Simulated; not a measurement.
# S4Ag4, PBE: a self-consistent calculation at fixed positions

Program: an electronic-structure code (development build), plane waves with its own PAW datasets. The cell is a known structure type with other elements put in, then strained and with its atoms displaced. It was generated, and needn't be a real material.

## Input

Lengths are in Å, energies in eV and positions fractional. Keys for the starting density, mixing and convergence are left out.

```yaml
crystal:
  lattice:
    - [-0.012971, 3.472297, 0.002418]
    - [5.818138, -1.757595, 0.016071]
    - [1.804273, -0.012125, -7.711492]
  atoms:
    - { symbol: S, position: [0.293219, 0.658208, 0.307381] }
    - { symbol: S, position: [0.694359, 0.327528, 0.690148] }
    - { symbol: S, position: [0.396972, 0.769557, 0.75686] }
    - { symbol: S, position: [0.603, 0.213686, 0.270694] }
    - { symbol: Ag, position: [0.320707, 0.72248, 0.016784] }
    - { symbol: Ag, position: [0.635125, 0.278724, 0.000944] }
    - { symbol: Ag, position: [0.027424, 0.079886, 0.708838] }
    - { symbol: Ag, position: [0.961467, 0.917168, 0.30239] }
kpoints:
  mp_grid: { grid: [5, 3, 3], shift: [0.0, 0.5, 0.5] }
magnetization:
  spin_polarized: false
scf:
  occupations: { method: fermi_dirac }
  lower_state_search: "off"
hamiltonian:
  pseudopotentials: { kind: paw }
  xc: pbe
total_charge: 1
basis:
  ecutwfc: 420
```

## Result

- Free energy: -33977.3463 eV per cell, -4247.1683 eV per atom (its zero depends on the PAW datasets)
- Energy extrapolated to zero smearing: -33977.2892 eV per cell
- Valence electrons: 99
- k-points at the start of the run: 23
- Spin: not polarised

Electrons near each atom are the smooth valence density's integral over a sphere (radii in Å: S 1.32, Ag 1.40). The spheres may overlap, only waves up to 11 Å⁻¹ are summed, and the values aren't ionic charges.

| Atom | Electrons |
|---|---|
| S 1 | 5.44 |
| S 2 | 5.43 |
| S 3 | 5.55 |
| S 4 | 5.46 |
| Ag 5 | 18.48 |
| Ag 6 | 18.27 |
| Ag 7 | 18.36 |
| Ag 8 | 18.32 |

Long-wave Fourier components of the smooth valence density, as its integral over the cell times exp(-iG·r), in electrons:

| h k l | d, Å | Re | Im |
|---|---|---|---|
| 0 0 1 | 7.717 | 20.7 | -1.59 |
| 0 1 0 | 5.663 | 20.0 | 0.17 |
| 0 1 1 | 5.151 | 2.85 | 0.82 |
| 0 1 -1 | 4.143 | -25.6 | -0.45 |
| 0 0 2 | 3.858 | -7.59 | -0.39 |
| 0 1 2 | 3.586 | -32.0 | 1.95 |
| 1 -1 0 | 3.326 | -2.14 | -1.86 |
| 1 0 0 | 3.313 | 4.93 | -1.20 |
| 1 -1 -1 | 3.132 | -17.6 | -3.67 |
| 1 0 1 | 3.118 | -18.3 | -1.74 |
| 1 -1 1 | 2.982 | -29.8 | -0.91 |
| 1 0 -1 | 2.976 | -22.2 | -3.37 |
| 0 1 -2 | 2.900 | -14.4 | -1.78 |
| 0 2 1 | 2.875 | -11.5 | 0.86 |

This state isn't known to be the ground state.
